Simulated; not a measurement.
# OH2, PBE: a self-consistent calculation at fixed positions

Program: an electronic-structure code (development build), plane waves with its own PAW datasets. The cell is a known structure type with other elements put in, at an estimated volume. It was generated, and needn't be a real material.

## Input

Lengths are in Å, energies in eV and positions fractional. Keys for the starting density, mixing and convergence are left out.

```yaml
crystal:
  lattice:
    - [0.0, 2.054231, 2.054231]
    - [2.054231, 0.0, 2.054231]
    - [2.054231, 2.054231, 0.0]
  atoms:
    - { symbol: O, position: [0.0, 0.0, 0.0] }
    - { symbol: H, position: [0.25, 0.25, 0.25] }
    - { symbol: H, position: [0.75, 0.75, 0.75] }
kpoints:
  mp_grid: { grid: [7, 7, 7], shift: [0.0, 0.0, 0.0] }
magnetization:
  spin_polarized: false
scf:
  occupations: { method: fermi_dirac, width: 0.1439 }
  lower_state_search: "off"
hamiltonian:
  pseudopotentials: { kind: paw }
  xc: pbe
basis:
  ecutwfc: 420
```

## Result

- Free energy: -595.2264 eV per cell, -198.4088 eV per atom (its zero depends on the PAW datasets)
- Energy extrapolated to zero smearing: -595.2243 eV per cell
- Valence electrons: 8
- k-points at the start of the run: 20
- Spin: not polarised

Electrons near each atom are the smooth valence density's integral over a sphere (radii in Å: O 0.95, H 0.66). The spheres may overlap, only waves up to 11 Å⁻¹ are summed, and the values aren't ionic charges.

| Atom | Electrons |
|---|---|
| O 1 | 5.46 |
| H 2 | 0.37 |
| H 3 | 0.37 |

Long-wave Fourier components of the smooth valence density, as the integral over the cell of the density times exp(-iG·r), in electrons:

| h k l | d, Å | Re | Im |
|---|---|---|---|
| 0 0 1 | 2.372 | 3.62 | 0.00 |
| 0 1 0 | 2.372 | 3.62 | 0.00 |
| 1 0 0 | 2.372 | 3.62 | 0.00 |
| 1 1 1 | 2.372 | 3.62 | 0.00 |
| 0 1 1 | 2.054 | 2.53 | 0.00 |
| 1 0 1 | 2.054 | 2.53 | 0.00 |
| 1 1 0 | 2.054 | 2.53 | 0.00 |
| 0 1 -1 | 1.453 | 1.85 | 0.00 |
| 1 0 -1 | 1.453 | 1.85 | 0.00 |
| 1 1 2 | 1.453 | 1.85 | 0.00 |
| 1 -1 0 | 1.453 | 1.85 | 0.00 |
| 1 2 1 | 1.453 | 1.85 | 0.00 |
| 2 1 1 | 1.453 | 1.85 | 0.00 |
| 0 1 2 | 1.239 | 1.06 | 0.00 |

This state isn't known to be the ground state.
